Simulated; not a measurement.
# Cs2InCdBr6, r2SCAN: a self-consistent calculation at fixed positions

Program: an electronic-structure code (development build), plane waves with its own PAW datasets. The cell is a known structure type with other elements put in, then strained and with its atoms displaced. It was generated, and needn't be a real material.

## Input

Lengths are in Å, energies in eV and positions fractional. Keys for the starting density, mixing and convergence are left out.

```yaml
crystal:
  lattice:
    - [0.038269, 5.414928, 5.426648]
    - [5.438261, 0.034069, 5.430848]
    - [5.465511, 5.446377, 0.006819]
  atoms:
    - { symbol: Cs, position: [0.243163, 0.231891, 0.257811] }
    - { symbol: Cs, position: [0.750005, 0.761831, 0.773191] }
    - { symbol: In, position: [0.997644, 0.995114, 0.995229] }
    - { symbol: Cd, position: [0.496793, 0.524201, 0.492283] }
    - { symbol: Br, position: [0.726048, 0.258248, 0.271531] }
    - { symbol: Br, position: [0.227298, 0.750463, 0.249066] }
    - { symbol: Br, position: [0.263452, 0.761255, 0.747947] }
    - { symbol: Br, position: [0.774915, 0.205599, 0.769805] }
    - { symbol: Br, position: [0.221014, 0.259457, 0.792712] }
    - { symbol: Br, position: [0.764066, 0.768733, 0.240304] }
kpoints:
  mp_grid: { grid: [3, 3, 3], shift: [0.0, 0.5, 0.5] }
magnetization:
  spin_polarized: false
scf:
  occupations: { method: fermi_dirac, width: 0.1435 }
  lower_state_search: "off"
hamiltonian:
  pseudopotentials: { kind: paw }
  xc: r2scan
basis:
  ecutwfc: 500
```

## Result

- Free energy: -42022.1536 eV per cell, -4202.2154 eV per atom (its zero depends on the PAW datasets)
- Energy extrapolated to zero smearing: -42022.0972 eV per cell
- Valence electrons: 93
- k-points at the start of the run: 14
- Spin: not polarised

Electrons near each atom are the smooth valence density's integral over a sphere (radii in Å: Cs 1.40, In 1.40, Cd 1.40, Br 1.40). The spheres may overlap, only waves up to 11 Å⁻¹ are summed, and the values aren't ionic charges.

| Atom | Electrons |
|---|---|
| Cs 1 | 6.68 |
| Cs 2 | 6.68 |
| In 3 | 11.58 |
| Cd 4 | 18.64 |
| Br 5 | 6.14 |
| Br 6 | 6.17 |
| Br 7 | 6.18 |
| Br 8 | 6.22 |
| Br 9 | 6.14 |
| Br 10 | 6.21 |

Long-wave Fourier components of the smooth valence density, as its integral over the cell times exp(-iG·r), in electrons:

| h k l | d, Å | Re | Im |
|---|---|---|---|
| 1 1 1 | 6.293 | -7.54 | 2.36 |
| 0 0 1 | 6.283 | -4.39 | -0.81 |
| 0 1 0 | 6.241 | -3.33 | 3.20 |
| 1 0 0 | 6.234 | -4.62 | -0.19 |
| 0 1 1 | 5.432 | 26.2 | -0.08 |
| 1 1 0 | 5.425 | 26.3 | -0.74 |
| 1 0 1 | 5.413 | 26.7 | 2.37 |
| 1 1 2 | 3.858 | 24.3 | -1.78 |
| 1 2 1 | 3.843 | 24.2 | 1.93 |
| 1 0 -1 | 3.835 | 25.3 | -1.06 |
| 2 1 1 | 3.833 | 24.8 | -0.64 |
| 0 1 -1 | 3.831 | 24.9 | -3.74 |
| 1 -1 0 | 3.812 | 24.9 | 3.96 |
| 1 2 2 | 3.287 | -4.62 | 3.76 |

This state isn't known to be the ground state.
